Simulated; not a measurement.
# Ce2Li7, PBE: a self-consistent calculation at fixed positions

Program: an electronic-structure code (development build), plane waves with its own PAW datasets. The cell is a known structure type with other elements put in, at an estimated volume. It was generated, and needn't be a real material.

## Input

Lengths are in Å, energies in eV and positions fractional. Keys for the starting density, mixing and convergence are left out.

```yaml
crystal:
  lattice:
    - [4.82515598, 0.0, 0.0]
    - [-2.41257748, 4.17871091, 0.0]
    - [0.0, 0.0, 8.72306162]
  atoms:
    - { symbol: Ce, position: [0.3333, 0.6667, 0.25], spin: 1.0 }
    - { symbol: Ce, position: [0.6667, 0.3333, 0.75], spin: 1.0 }
    - { symbol: Li, position: [0.3333, 0.6667, 0.917] }
    - { symbol: Li, position: [0.6667, 0.3333, 0.083] }
    - { symbol: Li, position: [0.3333, 0.6667, 0.583] }
    - { symbol: Li, position: [0.6667, 0.3333, 0.417] }
    - { symbol: Li, position: [0.0, 0.0, 0.333] }
    - { symbol: Li, position: [0.0, 0.0, 0.667] }
    - { symbol: Li, position: [0.0, 0.0, 0.0] }
kpoints:
  mp_grid: { grid: [4, 4, 2], shift: [0.0, 0.0, 0.5] }
magnetization:
  spin_polarized: true
scf:
  occupations: { method: gaussian, width: 0.0101 }
hamiltonian:
  pseudopotentials: { kind: paw }
  xc: pbe
basis:
  ecutwfc: 420
```

## Result

- Free energy: -14580.5684 eV per cell, -1620.0632 eV per atom (its zero depends on the PAW datasets)
- Energy extrapolated to zero smearing: -14580.5681 eV per cell
- Valence electrons: 45
- k-points at the start of the run: 16 (the crystal's symmetry wasn't imposed)
- Spin: collinear
- Total spin moment of the cell: about 4.6 μB

Electrons near each atom are the smooth valence density's integral over a sphere (radii in Å: Ce 1.40, Li 1.40). The spheres may overlap, only waves up to 11 Å⁻¹ are summed, and the values aren't ionic charges. The spin moments are the program's own, from other spheres that don't overlap.

| Atom | Electrons | Spin moment, μB |
|---|---|---|
| Ce 1 | 9.38 | 1.23 |
| Ce 2 | 9.38 | 1.22 |
| Li 3 | 2.75 | 0.10 |
| Li 4 | 2.75 | 0.10 |
| Li 5 | 2.76 | 0.08 |
| Li 6 | 2.76 | 0.08 |
| Li 7 | 2.75 | 0.14 |
| Li 8 | 2.75 | 0.14 |
| Li 9 | 2.66 | 0.09 |

Long-wave Fourier components of the smooth valence density, as its integral over the cell times exp(-iG·r), in electrons:

| h k l | d, Å | Re | Im |
|---|---|---|---|
| 0 0 1 | 8.723 | 0.02 | 0.00 |
| 0 0 2 | 4.362 | -10.0 | 0.00 |
| 0 1 0 | 4.179 | -4.76 | 0.01 |
| 1 0 0 | 4.179 | -4.77 | 0.01 |
| 1 -1 0 | 4.179 | -4.78 | 0.00 |
| 0 1 1 | 3.769 | 7.13 | 0.00 |
| 0 1 -1 | 3.769 | -7.10 | 0.00 |
| 1 0 1 | 3.769 | -7.10 | 0.00 |
| 1 0 -1 | 3.769 | 7.13 | 0.00 |
| 1 -1 1 | 3.769 | 7.12 | 0.00 |
| 1 -1 -1 | 3.769 | -7.09 | 0.00 |
| 0 1 2 | 3.017 | 2.83 | -0.01 |
| 0 1 -2 | 3.017 | 2.79 | 0.00 |
| 1 0 2 | 3.017 | 2.79 | 0.00 |

This state isn't known to be the ground state. An open f shell has many self-consistent states, and a run often ends in a higher one.
